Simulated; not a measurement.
# FeC2O2, a composed functional: a self-consistent calculation at fixed positions

Program: an electronic-structure code (development build), plane waves with its own PAW datasets. The system is an isolated atom, molecule or cluster in a periodic box.

## Input

Lengths are in Å, energies in eV and positions fractional. Keys for the starting density, mixing and convergence are left out.

```yaml
crystal:
  lattice:
    - [13.014793, 0.0, 0.0]
    - [0.0, 10.336269, 0.0]
    - [0.0, 0.0, 8.876144]
  atoms:
    - { symbol: Fe, position: [0.531856493, 0.604406112, 0.460669053], spin: 4 }
    - { symbol: C, position: [0.625509364, 0.472592914, 0.512260593] }
    - { symbol: O, position: [0.685821763, 0.395593888, 0.539330947] }
    - { symbol: C, position: [0.395466846, 0.549318264, 0.496047477] }
    - { symbol: O, position: [0.314178237, 0.510527272, 0.521354791] }
kpoints:
  mp_grid: { grid: [1, 1, 1], shift: [0.0, 0.0, 0.0] }
magnetization:
  spin_polarized: true
scf:
  occupations: { method: fermi_dirac }
hamiltonian:
  pseudopotentials: { kind: paw }
  xc: { exchange: { b88: 0.81, rpbe: 0.19 }, correlation: pbesol }
basis:
  ecutwfc: 420
```

## Result

- Free energy: -6132.6445 eV per cell, -1226.5289 eV per atom (its zero depends on the PAW datasets)
- Energy extrapolated to zero smearing: -6132.6408 eV per cell
- Valence electrons: 36
- k-points at the start of the run: 1
- Spin: collinear
- Total spin moment of the cell: about 2.0 μB

Electrons near each atom are the smooth valence density's integral over a sphere (radii in Å: Fe 1.40, C 1.06, O 0.95). The spheres may overlap, only waves up to 11 Å⁻¹ are summed, and the values aren't ionic charges. The spin moments are the program's own, from other spheres that don't overlap.

| Atom | Electrons | Spin moment, μB |
|---|---|---|
| Fe 1 | 15.76 | 1.73 |
| C 2 | 4.90 | -0.02 |
| O 3 | 6.00 | -0.02 |
| C 4 | 4.84 | -0.02 |
| O 5 | 5.98 | -0.02 |

Long-wave Fourier components of the smooth valence density, as its integral over the cell times exp(-iG·r), in electrons:

| h k l | d, Å | Re | Im |
|---|---|---|---|
| 1 0 0 | 13.015 | -25.6 | 3.42 |
| 0 1 0 | 10.336 | -30.2 | 6.51 |
| 0 0 1 | 8.876 | -33.6 | -1.22 |
| 1 1 0 | 8.094 | 24.1 | -9.78 |
| 1 -1 0 | 8.094 | 18.1 | 6.41 |
| 1 0 1 | 7.333 | 23.8 | -0.54 |
| 1 0 -1 | 7.333 | 24.0 | -5.60 |
| 0 1 1 | 6.734 | 31.2 | -5.31 |
| 0 1 -1 | 6.734 | 25.2 | -6.88 |
| 2 0 0 | 6.507 | 6.50 | -5.75 |
| 1 1 1 | 5.981 | -24.9 | 8.38 |
| 1 1 -1 | 5.981 | -20.1 | 9.69 |
| 1 -1 1 | 5.981 | -14.6 | -9.24 |
| 1 -1 -1 | 5.981 | -19.4 | -2.98 |

This state isn't known to be the ground state.
